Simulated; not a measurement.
# KF3Co, PBE with spin-orbit coupling: a self-consistent calculation at fixed positions

Program: an electronic-structure code (development build), plane waves with its own PAW datasets. The cell is strained, with displaced atoms. It was generated, and needn't be a real material.

## Input

Lengths are in Å, energies in eV and positions fractional. Keys for the starting density, mixing and convergence are left out.

```yaml
crystal:
  lattice:
    - [4.010013, 0.053012, 0.00445]
    - [0.053012, 4.047341, 0.059638]
    - [0.00445, 0.059638, 3.959306]
  atoms:
    - { symbol: K, position: [0.012693, 0.004113, 0.997142] }
    - { symbol: F, position: [0.980803, 0.505555, 0.484226] }
    - { symbol: F, position: [0.501262, 0.003732, 0.511322] }
    - { symbol: F, position: [0.49867, 0.489302, 0.998413] }
    - { symbol: Co, position: [0.51541, 0.496759, 0.499549], spin: 3, spin_axis: [-0.92113, 0.33244, -0.20247] }
kpoints:
  mp_grid: { grid: [5, 5, 5], shift: [0.5, 0.0, 0.0] }
magnetization:
  noncollinear: true
  spin_orbit: true
scf:
  occupations: { method: gaussian, width: 0.2611 }
hamiltonian:
  pseudopotentials: { kind: paw_fr }
  xc: pbe
basis:
  ecutwfc: 420
```

## Result

- Free energy: -9091.6698 eV per cell, -1818.3340 eV per atom (its zero depends on the PAW datasets)
- Energy extrapolated to zero smearing: -9091.6018 eV per cell
- Valence electrons: 47
- k-points at the start of the run: 125
- Spin: spinor wavefunctions
- Total spin moment of the cell: about (-2.9, -0.6, -0.4) μB

Electrons near each atom are the smooth valence density's integral over a sphere (radii in Å: K 1.40, F 0.96, Co 1.39). The spheres may overlap, only waves up to 11 Å⁻¹ are summed, and the values aren't ionic charges. The spin moments are the program's own, under a smooth weight round each atom that overlaps its neighbours', so an atom can show some of a neighbour's spin and they needn't add up to the total.

| Atom | Electrons | Spin moment (x, y, z), μB |
|---|---|---|
| K 1 | 7.84 | 0.00, 0.00, 0.00 |
| F 2 | 6.75 | -0.28, -0.06, -0.04 |
| F 3 | 6.74 | -0.24, -0.05, -0.04 |
| F 4 | 6.75 | -0.28, -0.06, -0.04 |
| Co 5 | 16.79 | -2.51, -0.53, -0.36 |

Long-wave Fourier components of the smooth valence density, as its integral over the cell times exp(-iG·r), in electrons:

| h k l | d, Å | Re | Im |
|---|---|---|---|
| 0 1 0 | 4.045 | -13.8 | -0.80 |
| 1 0 0 | 4.009 | -13.9 | 1.59 |
| 0 0 1 | 3.958 | -13.8 | -0.04 |
| 1 1 0 | 2.885 | 11.6 | -1.34 |
| 0 1 1 | 2.872 | 11.7 | 0.68 |
| 1 0 1 | 2.819 | 11.6 | -3.12 |
| 1 0 -1 | 2.814 | 11.4 | -1.44 |
| 1 -1 0 | 2.811 | 11.4 | -2.89 |
| 0 1 -1 | 2.788 | 11.4 | -1.26 |
| 1 1 1 | 2.357 | 6.91 | 1.25 |
| 1 -1 -1 | 2.313 | 6.85 | 1.37 |
| 1 1 -1 | 2.307 | 6.78 | 0.82 |
| 1 -1 1 | 2.271 | 6.54 | 1.76 |
| 0 2 0 | 2.022 | 24.8 | 0.31 |

This state isn't known to be the ground state.
